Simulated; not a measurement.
# Ca4Cu2O6, r2SCAN +U: a self-consistent calculation at fixed positions

Program: an electronic-structure code (development build), plane waves with its own PAW datasets. The cell matches entry 2002257 of the Crystallography Open Database, at 0.988 times its volume per atom.

## Input

Lengths are in Å, energies in eV and positions fractional. Keys for the starting density, mixing and convergence are left out.

```yaml
crystal:
  lattice:
    - [-6.09489031, 1.88190134, 1.62294693]
    - [12.18978063, -3.76380268, 3.24589387]
    - [6.09489031, 1.88190134, -1.62294693]
  atoms:
    - { symbol: Ca, position: [0.5, 0.325, 0.15], spin: 0.6 }
    - { symbol: Ca, position: [0.5, 0.825, 0.15], spin: 0.6 }
    - { symbol: Ca, position: [0.5, 0.175, 0.85], spin: 0.6 }
    - { symbol: Ca, position: [0.5, 0.675, 0.85], spin: 0.6 }
    - { symbol: Cu, position: [0.5, 0.0, 0.5], spin: -1.89 }
    - { symbol: Cu, position: [0.5, 0.5, 0.5], spin: 1.89 }
    - { symbol: O, position: [0.5, 0.42, 0.34], spin: 0.6 }
    - { symbol: O, position: [0.5, 0.92, 0.34], spin: 0.6 }
    - { symbol: O, position: [0.5, 0.08, 0.66], spin: 0.6 }
    - { symbol: O, position: [0.5, 0.58, 0.66], spin: 0.6 }
    - { symbol: O, position: [0.0, 0.0, 0.0], spin: 0.6 }
    - { symbol: O, position: [0.0, 0.5, 0.0], spin: 0.6 }
kpoints:
  mp_grid: { grid: [7, 3, 5], shift: [0.5, 0.0, 0.5] }
magnetization:
  spin_polarized: true
scf:
  occupations: { method: methfessel_paxton, width: 0.0241 }
  lower_state_search: "off"
hamiltonian:
  pseudopotentials: { kind: paw }
  xc: r2scan
  hubbard:
    projectors: all-electron-ortho-atomic
    sites: [{ species: Cu, l: d, u_eff: 5.75 }]
basis:
  ecutwfc: 500
```

## Result

- Free energy: -23971.6967 eV per cell, -1997.6414 eV per atom (its zero depends on the PAW datasets)
- Valence electrons: 114
- Spin: collinear
- Total spin moment of the cell: about 0.0 μB

Electrons near each atom are the smooth valence density's integral over a sphere (radii in Å: Ca 1.40, Cu 1.40, O 0.95). The spheres may overlap, only waves up to 11 Å⁻¹ are summed, and the values aren't ionic charges. The spin moments are the program's own, from other spheres that don't overlap.

| Atom | Electrons | Spin moment, μB |
|---|---|---|
| Ca 1 | 8.61 | 0.00 |
| Ca 2 | 8.61 | 0.00 |
| Ca 3 | 8.61 | 0.00 |
| Ca 4 | 8.61 | 0.00 |
| Cu 5 | 19.36 | -0.68 |
| Cu 6 | 19.36 | 0.68 |
| O 7 | 5.71 | 0.10 |
| O 8 | 5.71 | -0.10 |
| O 9 | 5.71 | -0.10 |
| O 10 | 5.71 | 0.10 |
| O 11 | 5.79 | -0.12 |
| O 12 | 5.79 | 0.12 |

Long-wave Fourier components of the smooth valence density, as its integral over the cell times exp(-iG·r), in electrons:

| h k l | d, Å | Re | Im |
|---|---|---|---|
| 1 -2 -1 | 6.095 | 26.3 | 0.00 |
| 0 0 1 | 3.596 | -16.5 | 0.00 |
| 1 -2 0 | 3.596 | -16.5 | 0.00 |
| 0 2 0 | 3.137 | 35.1 | 0.00 |
| 1 0 -1 | 3.137 | 35.1 | 0.00 |
| 2 -4 -2 | 3.047 | 7.82 | 0.00 |
| 1 -2 -2 | 2.761 | -21.9 | 0.00 |
| 2 -4 -1 | 2.761 | -21.9 | 0.00 |
| 1 -4 -1 | 2.536 | 37.1 | 0.00 |
| 2 -2 -2 | 2.536 | 37.1 | 0.00 |
| 0 2 -1 | 2.458 | -52.6 | 0.00 |
| 1 0 0 | 2.458 | -52.6 | 0.00 |
| 0 2 1 | 2.280 | -6.28 | 0.00 |
| 1 -4 0 | 2.280 | -6.28 | 0.00 |

This state isn't known to be the ground state.
